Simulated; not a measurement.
# O8W2K4, LDA: a self-consistent calculation at fixed positions

Program: an electronic-structure code (development build), plane waves with its own PAW datasets. The cell is disordered. It was generated, and needn't be a real material.

## Input

Lengths are in Å, energies in eV and positions fractional. Keys for the starting density, mixing and convergence are left out.

```yaml
crystal:
  lattice:
    - [7.18753, 0.255047, -0.831942]
    - [0.319146, 7.148175, -0.379371]
    - [0.604708, -1.163779, 5.216347]
  atoms:
    - { symbol: O, position: [0.202766, 0.459888, 0.287573] }
    - { symbol: O, position: [0.297516, 0.629538, 0.152219] }
    - { symbol: W, position: [0.567815, 0.792896, 0.285876] }
    - { symbol: W, position: [0.731944, 0.911089, 0.841352] }
    - { symbol: O, position: [0.642883, 0.453109, 0.258996] }
    - { symbol: O, position: [0.154225, 0.829783, 0.403594] }
    - { symbol: O, position: [0.241984, 0.071275, 0.491693] }
    - { symbol: O, position: [0.436894, 0.005408, 0.676362] }
    - { symbol: O, position: [0.908279, 0.799393, 0.426938] }
    - { symbol: O, position: [0.1017, 0.407498, 0.553082] }
    - { symbol: K, position: [0.436574, 0.537957, 0.680158] }
    - { symbol: K, position: [0.16721, 0.969692, 0.987851] }
    - { symbol: K, position: [0.806591, 0.168799, 0.43598] }
    - { symbol: K, position: [0.922107, 0.517688, 0.991845] }
kpoints:
  mp_grid: { grid: [3, 3, 4], shift: [0.0, 0.0, 0.0] }
magnetization:
  spin_polarized: false
scf:
  occupations: { method: fermi_dirac, width: 0.0226 }
  lower_state_search: "off"
hamiltonian:
  pseudopotentials: { kind: paw }
  xc: lda
basis:
  ecutwfc: 420
```

## Result

- Free energy: -30659.5990 eV per cell, -2189.9714 eV per atom (its zero depends on the PAW datasets)
- Energy extrapolated to zero smearing: -30659.5875 eV per cell
- Valence electrons: 112
- k-points at the start of the run: 19
- Spin: not polarised

Electrons near each atom are the smooth valence density's integral over a sphere (radii in Å: O 0.95, W 1.40, K 1.40). The spheres may overlap, only waves up to 11 Å⁻¹ are summed, and the values aren't ionic charges.

| Atom | Electrons |
|---|---|
| O 1 | 5.29 |
| O 2 | 5.35 |
| W 3 | 11.81 |
| W 4 | 11.93 |
| O 5 | 5.37 |
| O 6 | 5.25 |
| O 7 | 5.26 |
| O 8 | 5.36 |
| O 9 | 5.35 |
| O 10 | 5.31 |
| K 11 | 7.89 |
| K 12 | 7.86 |
| K 13 | 7.89 |
| K 14 | 7.91 |

Long-wave Fourier components of the smooth valence density, as its integral over the cell times exp(-iG·r), in electrons:

| h k l | d, Å | Re | Im |
|---|---|---|---|
| 1 0 0 | 7.213 | -2.18 | -0.88 |
| 0 1 0 | 6.889 | 4.98 | 21.1 |
| 1 1 0 | 5.212 | -4.12 | -2.48 |
| 0 0 1 | 5.190 | -12.6 | -11.3 |
| 0 1 -1 | 4.794 | -10.4 | -4.59 |
| 1 -1 0 | 4.779 | 0.72 | 13.6 |
| 1 0 1 | 4.244 | -1.27 | 3.79 |
| 1 0 -1 | 4.182 | 3.47 | 6.74 |
| 1 1 -1 | 4.080 | 3.42 | 7.49 |
| 1 -1 1 | 3.911 | -1.03 | -0.80 |
| 0 1 1 | 3.704 | 3.31 | 16.9 |
| 2 0 0 | 3.606 | -11.6 | -7.18 |
| 0 2 0 | 3.444 | 20.4 | 12.6 |
| 1 1 1 | 3.375 | -7.51 | -10.6 |

This state isn't known to be the ground state.
